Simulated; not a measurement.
# SeO2Gd2, LDA +U: a self-consistent calculation at fixed positions

Program: an electronic-structure code (development build), plane waves with its own PAW datasets. The cell is strained, with displaced atoms. It was generated, and needn't be a real material.

## Input

Lengths are in Å, energies in eV and positions fractional. Keys for the starting density, mixing and convergence are left out.

```yaml
crystal:
  lattice:
    - [4.03862, 0.003083, -0.015236]
    - [-2.01664, 3.451844, 0.036061]
    - [-0.026963, 0.058122, 7.108545]
  atoms:
    - { symbol: Se, position: [0.982606, 0.984175, 0.99541] }
    - { symbol: O, position: [0.335611, 0.663539, 0.621099] }
    - { symbol: O, position: [0.667329, 0.316013, 0.375618] }
    - { symbol: Gd, position: [0.348934, 0.67672, 0.293206], spin: 7.0 }
    - { symbol: Gd, position: [0.672679, 0.323188, 0.70488], spin: -7.0 }
kpoints:
  mp_grid: { grid: [5, 5, 3], shift: [0.5, 0.0, 0.5] }
magnetization:
  spin_polarized: true
scf:
  occupations: { method: gaussian, width: 0.1287 }
hamiltonian:
  pseudopotentials: { kind: paw }
  xc: lda
  hubbard:
    projectors: all-electron-ortho-atomic
    sites: [{ species: Gd, l: f, u_eff: 2.4 }]
    double_counting: amf
basis:
  ecutwfc: 420
```

## Result

- Free energy: -24757.5771 eV per cell, -4951.5154 eV per atom (its zero depends on the PAW datasets)
- Energy extrapolated to zero smearing: -24757.5771 eV per cell
- Valence electrons: 64
- k-points at the start of the run: 38
- Spin: collinear
- Total spin moment of the cell: about 0.0 μB

Electrons near each atom are the smooth valence density's integral over a sphere (radii in Å: Se 1.40, O 0.95, Gd 1.40). The spheres may overlap, only waves up to 11 Å⁻¹ are summed, and the values aren't ionic charges. The spin moments are the program's own, from other spheres that don't overlap.

| Atom | Electrons | Spin moment, μB |
|---|---|---|
| Se 1 | 15.05 | 0.00 |
| O 2 | 5.62 | 0.00 |
| O 3 | 5.63 | 0.00 |
| Gd 4 | 15.69 | 6.77 |
| Gd 5 | 15.68 | -6.79 |

Long-wave Fourier components of the smooth valence density, as its integral over the cell times exp(-iG·r), in electrons:

| h k l | d, Å | Re | Im |
|---|---|---|---|
| 0 0 1 | 7.108 | -2.04 | 0.29 |
| 0 0 2 | 3.554 | -7.69 | 0.46 |
| 1 0 0 | 3.489 | -5.43 | 2.19 |
| 1 -1 0 | 3.484 | -5.69 | 1.36 |
| 0 1 0 | 3.453 | -3.07 | 0.88 |
| 1 -1 -1 | 3.147 | 5.91 | 0.10 |
| 1 0 1 | 3.134 | 5.68 | 2.48 |
| 1 0 -1 | 3.130 | 29.7 | -0.58 |
| 0 1 1 | 3.126 | 29.7 | 1.37 |
| 1 -1 1 | 3.110 | 29.9 | -0.73 |
| 0 1 -1 | 3.086 | 4.15 | 1.36 |
| 1 -1 -2 | 2.506 | 18.5 | -1.08 |
| 0 1 2 | 2.497 | 14.5 | 2.04 |
| 1 0 2 | 2.492 | 18.1 | 0.64 |

This state isn't known to be the ground state.
